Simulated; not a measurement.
# CdTiO3H2Y, r2SCAN +U: a self-consistent calculation at fixed positions

Program: an electronic-structure code (development build), plane waves with its own PAW datasets. The cell is a stack of two films. It was generated, and needn't be a real material.

## Input

Lengths are in Å, energies in eV and positions fractional. Keys for the starting density, mixing and convergence are left out.

```yaml
crystal:
  lattice:
    - [3.760082, 0.017532, -0.018981]
    - [-0.017532, -3.751705, -0.017859]
    - [-0.035529, 0.033429, 7.021795]
  atoms:
    - { symbol: Cd, position: [0.35754, 0.156241, 0.141575] }
    - { symbol: Ti, position: [0.793152, 0.648338, 0.395594] }
    - { symbol: O, position: [0.3451, 0.164523, 0.428019] }
    - { symbol: O, position: [0.320865, 0.672328, 0.137032] }
    - { symbol: O, position: [0.760257, 0.177698, 0.13797] }
    - { symbol: H, position: [0.126731, 0.89844, 0.873678] }
    - { symbol: H, position: [0.628289, 0.36479, 0.868929] }
    - { symbol: "Y", position: [0.621864, 0.901641, 0.688962] }
kpoints:
  mp_grid: { grid: [5, 5, 3], shift: [0.5, 0.0, 0.0] }
magnetization:
  spin_polarized: false
scf:
  occupations: { method: fermi_dirac }
  lower_state_search: "off"
hamiltonian:
  pseudopotentials: { kind: paw }
  xc: r2scan
  hubbard:
    projectors: all-electron-ortho-atomic
    sites: [{ species: Ti, l: d, u: 6.6, j: 0.93 }]
basis:
  ecutwfc: 500
```

## Result

- Free energy: -16353.6664 eV per cell, -2044.2083 eV per atom (its zero depends on the PAW datasets)
- Energy extrapolated to zero smearing: -16353.6231 eV per cell
- Valence electrons: 63
- k-points at the start of the run: 38
- Spin: not polarised

Electrons near each atom are the smooth valence density's integral over a sphere (radii in Å: Cd 1.40, Ti 1.40, O 0.95, H 0.66, Y 1.40). The spheres may overlap, only waves up to 11 Å⁻¹ are summed, and the values aren't ionic charges.

| Atom | Electrons |
|---|---|
| Cd 1 | 21.15 |
| Ti 2 | 10.55 |
| O 3 | 5.67 |
| O 4 | 5.80 |
| O 5 | 6.21 |
| H 6 | 0.63 |
| H 7 | 0.63 |
| Y 8 | 9.01 |

Eigenvalues of the Hubbard occupation matrices (for one spin):

- Ti 2 3d: 0.05 0.06 0.10 0.22 0.82

Long-wave Fourier components of the smooth valence density, as its integral over the cell times exp(-iG·r), in electrons:

| h k l | d, Å | Re | Im |
|---|---|---|---|
| 0 0 1 | 7.021 | 3.40 | -21.9 |
| 1 0 0 | 3.760 | -16.6 | -2.93 |
| 0 1 0 | 3.752 | 11.2 | -6.60 |
| 0 0 2 | 3.511 | -4.08 | -15.2 |
| 1 0 -1 | 3.329 | 4.90 | -14.9 |
| 0 1 -1 | 3.322 | 14.8 | -10.3 |
| 1 0 1 | 3.301 | -13.4 | -6.29 |
| 0 1 1 | 3.296 | -5.54 | -9.84 |
| 1 -1 0 | 2.668 | 2.58 | -12.2 |
| 1 1 0 | 2.643 | -17.8 | 1.19 |
| 1 0 -2 | 2.579 | 12.8 | -11.6 |
| 0 1 -2 | 2.576 | 6.36 | 10.3 |
| 1 0 2 | 2.553 | -6.65 | 9.81 |
| 0 1 2 | 2.551 | -13.5 | -11.1 |

This state isn't known to be the ground state.
